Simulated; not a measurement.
# Na6Al2P4, r2SCAN: a self-consistent calculation at fixed positions

Program: an electronic-structure code (development build), plane waves with its own PAW datasets. The cell matches entry 8103898 of the Crystallography Open Database, at 1.034 times its volume per atom.

## Input

Lengths are in Å, energies in eV and positions fractional. Keys for the starting density, mixing and convergence are left out.

```yaml
crystal:
  lattice:
    - [0.0, 0.0, 6.144889]
    - [6.848664, 0.0, 0.0]
    - [3.424332, 6.670698, -3.072444]
  atoms:
    - { symbol: Na, position: [0.25, 0.5, 0.0] }
    - { symbol: Na, position: [0.75, 0.5, 0.0] }
    - { symbol: Al, position: [0.25, 0.0, 0.0] }
    - { symbol: Al, position: [0.75, 0.0, 0.0] }
    - { symbol: P, position: [0.10055, 0.09575, 0.2011] }
    - { symbol: P, position: [0.89945, 0.90425, 0.7989] }
    - { symbol: P, position: [0.39945, 0.29685, 0.7989] }
    - { symbol: P, position: [0.60055, 0.70315, 0.2011] }
    - { symbol: Na, position: [0.30794, 0.00409, 0.61588] }
    - { symbol: Na, position: [0.69206, 0.99591, 0.38412] }
    - { symbol: Na, position: [0.19206, 0.61997, 0.38412] }
    - { symbol: Na, position: [0.80794, 0.38003, 0.61588] }
kpoints:
  mp_grid: { grid: [3, 3, 3], shift: [0.0, 0.0, 0.0] }
magnetization:
  spin_polarized: false
scf:
  occupations: { method: fermi_dirac }
  lower_state_search: "off"
hamiltonian:
  pseudopotentials: { kind: paw }
  xc: r2scan
basis:
  ecutwfc: 500
```

## Result

- Free energy: -13056.9538 eV per cell, -1088.0795 eV per atom (its zero depends on the PAW datasets)
- Energy extrapolated to zero smearing: -13056.9537 eV per cell
- Valence electrons: 80
- k-points at the start of the run: 8
- Spin: not polarised

Electrons near each atom are the smooth valence density's integral over a sphere (radii in Å: Na 1.40, Al 1.40, P 1.39). The spheres may overlap, only waves up to 11 Å⁻¹ are summed, and the values aren't ionic charges.

| Atom | Electrons |
|---|---|
| Na 1 | 8.31 |
| Na 2 | 8.31 |
| Al 3 | 2.19 |
| Al 4 | 2.19 |
| P 5 | 4.55 |
| P 6 | 4.55 |
| P 7 | 4.55 |
| P 8 | 4.55 |
| Na 9 | 8.23 |
| Na 10 | 8.23 |
| Na 11 | 8.23 |
| Na 12 | 8.23 |

Long-wave Fourier components of the smooth valence density, as the integral over the cell of the density times exp(-iG·r), in electrons:

| h k l | d, Å | Re | Im |
|---|---|---|---|
| 0 0 1 | 6.671 | 1.38 | 0.00 |
| 0 1 0 | 6.093 | -3.45 | 0.00 |
| 0 1 1 | 6.093 | -3.45 | 0.00 |
| 1 1 1 | 3.772 | 7.53 | 0.00 |
| 1 1 -1 | 3.772 | -7.53 | 0.00 |
| 1 -1 -2 | 3.772 | 7.53 | 0.00 |
| 1 -1 0 | 3.772 | -7.53 | 0.00 |
| 0 1 2 | 3.730 | -23.7 | 0.00 |
| 0 1 -1 | 3.730 | -23.7 | 0.00 |
| 0 2 1 | 3.424 | -11.8 | 0.00 |
| 0 0 2 | 3.335 | 11.1 | 0.00 |
| 2 0 -1 | 3.072 | 20.2 | 0.00 |
| 0 2 0 | 3.046 | 26.7 | 0.00 |
| 0 2 2 | 3.046 | 26.7 | 0.00 |

This state isn't known to be the ground state.
